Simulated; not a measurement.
# TeAg, PBE: a self-consistent calculation at fixed positions

Program: an electronic-structure code (development build), plane waves with its own PAW datasets. The cell is a known structure type with other elements put in, at an estimated volume. It was generated, and needn't be a real material.

## Input

Lengths are in Å, energies in eV and positions fractional. Keys for the starting density, mixing and convergence are left out.

```yaml
crystal:
  lattice:
    - [0.0, 3.086694, 3.086694]
    - [3.086694, 0.0, 3.086694]
    - [3.086694, 3.086694, 0.0]
  atoms:
    - { symbol: Te, position: [0.25, 0.25, 0.25] }
    - { symbol: Ag, position: [0.0, 0.0, 0.0] }
kpoints:
  mp_grid: { grid: [5, 5, 5], shift: [0.0, 0.0, 0.0] }
magnetization:
  spin_polarized: false
scf:
  occupations: { method: fermi_dirac }
  lower_state_search: "off"
hamiltonian:
  pseudopotentials: { kind: paw }
  xc: pbe
basis:
  ecutwfc: 420
```

## Result

- Free energy: -14570.3878 eV per cell, -7285.1939 eV per atom (its zero depends on the PAW datasets)
- Energy extrapolated to zero smearing: -14570.3706 eV per cell
- Valence electrons: 35
- k-points at the start of the run: 10
- Spin: not polarised

Electrons near each atom are the smooth valence density's integral over a sphere (radii in Å: Te 1.40, Ag 1.40). The spheres may overlap, only waves up to 11 Å⁻¹ are summed, and the values aren't ionic charges.

| Atom | Electrons |
|---|---|
| Te 1 | 14.13 |
| Ag 2 | 18.18 |

Long-wave Fourier components of the smooth valence density, as the integral over the cell of the density times exp(-iG·r), in electrons:

| h k l | d, Å | Re | Im |
|---|---|---|---|
| 0 0 1 | 3.564 | 14.0 | -10.7 |
| 0 1 0 | 3.564 | 14.0 | -10.7 |
| 1 0 0 | 3.564 | 14.0 | -10.7 |
| 1 1 1 | 3.564 | 14.0 | 10.7 |
| 0 1 1 | 3.087 | 3.26 | 0.00 |
| 1 0 1 | 3.087 | 3.26 | 0.00 |
| 1 1 0 | 3.087 | 3.26 | 0.00 |
| 0 1 -1 | 2.183 | 16.0 | 0.00 |
| 1 0 -1 | 2.183 | 16.0 | 0.00 |
| 1 1 2 | 2.183 | 16.0 | 0.00 |
| 1 2 1 | 2.183 | 16.0 | 0.00 |
| 1 -1 0 | 2.183 | 16.0 | 0.00 |
| 2 1 1 | 2.183 | 16.0 | 0.00 |
| 0 1 2 | 1.861 | 7.49 | 5.40 |

This state isn't known to be the ground state.
